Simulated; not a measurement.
# Ge4S8, r2SCAN with spin-orbit coupling: a self-consistent calculation at fixed positions

Program: an electronic-structure code (development build), plane waves with its own PAW datasets. The cell is a known structure type with other elements put in, at an estimated volume. It was generated, and needn't be a real material.

## Input

Lengths are in Å, energies in eV and positions fractional. Keys for the starting density, mixing and convergence are left out.

```yaml
crystal:
  lattice:
    - [7.222518, 0.0, 0.0]
    - [0.0, 4.623031, 0.0]
    - [0.0, 0.0, 8.66324]
  atoms:
    - { symbol: Ge, position: [0.2512, 0.25, 0.1068] }
    - { symbol: Ge, position: [0.2488, 0.75, 0.6068] }
    - { symbol: Ge, position: [0.7512, 0.25, 0.3932] }
    - { symbol: Ge, position: [0.7488, 0.75, 0.8932] }
    - { symbol: S, position: [0.6561, 0.25, 0.0723] }
    - { symbol: S, position: [0.8439, 0.75, 0.5723] }
    - { symbol: S, position: [0.1561, 0.25, 0.4277] }
    - { symbol: S, position: [0.3439, 0.75, 0.9277] }
    - { symbol: S, position: [0.5213, 0.25, 0.6808] }
    - { symbol: S, position: [0.9787, 0.75, 0.1808] }
    - { symbol: S, position: [0.0213, 0.25, 0.8192] }
    - { symbol: S, position: [0.4787, 0.75, 0.3192] }
kpoints:
  mp_grid: { grid: [3, 4, 2], shift: [0.0, 0.0, 0.5] }
magnetization:
  noncollinear: true
  spin_orbit: true
scf:
  occupations: { method: fermi_dirac, width: 0.0235 }
hamiltonian:
  pseudopotentials: { kind: paw_fr }
  xc: r2scan
basis:
  ecutwfc: 500
```

## Result

- Free energy: -24434.7768 eV per cell, -2036.2314 eV per atom (its zero depends on the PAW datasets)
- Energy extrapolated to zero smearing: -24434.7574 eV per cell
- Valence electrons: 104
- k-points at the start of the run: 6
- Spin: spinor wavefunctions, with every site's spin moment under 0.01 μB

Electrons near each atom are the smooth valence density's integral over a sphere (radii in Å: Ge 1.40, S 1.32). The spheres may overlap, only waves up to 11 Å⁻¹ are summed, and the values aren't ionic charges.

| Atom | Electrons |
|---|---|
| Ge 1 | 12.23 |
| Ge 2 | 12.23 |
| Ge 3 | 12.23 |
| Ge 4 | 12.23 |
| S 5 | 4.93 |
| S 6 | 4.93 |
| S 7 | 4.93 |
| S 8 | 4.93 |
| S 9 | 4.91 |
| S 10 | 4.91 |
| S 11 | 4.91 |
| S 12 | 4.91 |

Long-wave Fourier components of the smooth valence density, as the integral over the cell of the density times exp(-iG·r), in electrons:

| h k l | d, Å | Re | Im |
|---|---|---|---|
| 1 0 1 | 5.548 | -1.73 | 0.00 |
| 1 0 -1 | 5.548 | -1.73 | 0.00 |
| 0 0 2 | 4.332 | 9.63 | 0.00 |
| 0 1 1 | 4.079 | -20.0 | 0.00 |
| 0 1 -1 | 4.079 | 20.0 | 0.00 |
| 1 0 2 | 3.715 | -30.6 | 0.00 |
| 1 0 -2 | 3.715 | 30.6 | 0.00 |
| 2 0 0 | 3.611 | -33.8 | 0.00 |
| 1 1 1 | 3.551 | -23.4 | 0.00 |
| 1 1 -1 | 3.551 | -23.4 | 0.00 |
| 1 -1 1 | 3.551 | 23.4 | 0.00 |
| 1 -1 -1 | 3.551 | 23.4 | 0.00 |
| 2 0 1 | 3.333 | -1.61 | 0.00 |
| 2 0 -1 | 3.333 | 1.61 | 0.00 |

A later search on this cell and these settings reached a lower state, so the state above isn't the ground state.
